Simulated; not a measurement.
# Li2SbSiS4NbCrF6, PBE: a self-consistent calculation at fixed positions

Program: an electronic-structure code (development build), plane waves with its own PAW datasets. The cell is a stack of two films. It was generated, and needn't be a real material.

## Input

Lengths are in Å, energies in eV and positions fractional. Keys for the starting density, mixing and convergence are left out.

```yaml
crystal:
  lattice:
    - [5.863095, -0.035147, 0.041032]
    - [-0.676145, -5.699525, 0.043229]
    - [0.062226, -0.073723, 8.902593]
  atoms:
    - { symbol: Li, position: [0.46264, 0.97736, 0.160756] }
    - { symbol: Li, position: [0.96944, 0.486228, 0.165721] }
    - { symbol: Sb, position: [0.969718, 0.977399, 0.432348] }
    - { symbol: Si, position: [0.44768, 0.481548, 0.421419] }
    - { symbol: S, position: [0.447342, 0.829044, 0.420622] }
    - { symbol: S, position: [0.797689, 0.819303, 0.104078] }
    - { symbol: S, position: [0.815284, 0.440365, 0.409781] }
    - { symbol: S, position: [0.291592, 0.324986, 0.212653] }
    - { symbol: Nb, position: [0.18928, 0.168785, 0.648256] }
    - { symbol: Cr, position: [0.715476, 0.683981, 0.648165] }
    - { symbol: F, position: [0.444871, 0.405237, 0.659697] }
    - { symbol: F, position: [0.686179, 0.683262, 0.880518] }
    - { symbol: F, position: [0.953855, 0.954853, 0.670067] }
    - { symbol: F, position: [0.206842, 0.200938, 0.871548] }
    - { symbol: F, position: [0.401037, 0.982221, 0.660022] }
    - { symbol: F, position: [0.982234, 0.411761, 0.672928] }
kpoints:
  mp_grid: { grid: [3, 3, 2], shift: [0.0, 0.5, 0.5] }
magnetization:
  spin_polarized: false
scf:
  occupations: { method: fermi_dirac }
  lower_state_search: "off"
hamiltonian:
  pseudopotentials: { kind: paw }
  xc: pbe
basis:
  ecutwfc: 420
```

## Result

- Free energy: -23916.5040 eV per cell, -1494.7815 eV per atom (its zero depends on the PAW datasets)
- Energy extrapolated to zero smearing: -23916.3341 eV per cell
- Valence electrons: 118
- k-points at the start of the run: 9
- Spin: not polarised

Electrons near each atom are the smooth valence density's integral over a sphere (radii in Å: Li 1.40, Sb 1.40, Si 1.40, S 1.32, Nb 1.40, Cr 1.40, F 0.96). The spheres may overlap, only waves up to 11 Å⁻¹ are summed, and the values aren't ionic charges.

| Atom | Electrons |
|---|---|
| Li 1 | 2.79 |
| Li 2 | 2.98 |
| Sb 3 | 13.14 |
| Si 4 | 3.93 |
| S 5 | 5.51 |
| S 6 | 5.07 |
| S 7 | 5.35 |
| S 8 | 5.32 |
| Nb 9 | 13.06 |
| Cr 10 | 13.17 |
| F 11 | 6.79 |
| F 12 | 6.61 |
| F 13 | 6.95 |
| F 14 | 6.67 |
| F 15 | 6.86 |
| F 16 | 6.73 |

Long-wave Fourier components of the smooth valence density, as its integral over the cell times exp(-iG·r), in electrons:

| h k l | d, Å | Re | Im |
|---|---|---|---|
| 0 0 1 | 8.901 | -35.3 | 26.8 |
| 1 0 0 | 5.826 | 9.12 | 2.72 |
| 0 1 0 | 5.703 | 8.48 | 1.32 |
| 1 0 1 | 4.910 | -5.21 | -1.12 |
| 1 0 -1 | 4.840 | -8.59 | -0.20 |
| 0 1 1 | 4.838 | -4.58 | -0.67 |
| 0 1 -1 | 4.766 | -10.2 | 0.58 |
| 0 0 2 | 4.450 | -9.80 | -20.8 |
| 1 -1 0 | 4.325 | 44.8 | -3.67 |
| 1 -1 -1 | 3.891 | -13.3 | -17.2 |
| 1 -1 1 | 3.889 | -3.09 | 22.0 |
| 1 1 0 | 3.865 | -22.4 | -19.7 |
| 1 1 1 | 3.573 | 3.79 | -8.74 |
| 1 0 2 | 3.564 | 1.99 | 8.78 |

This state isn't known to be the ground state.
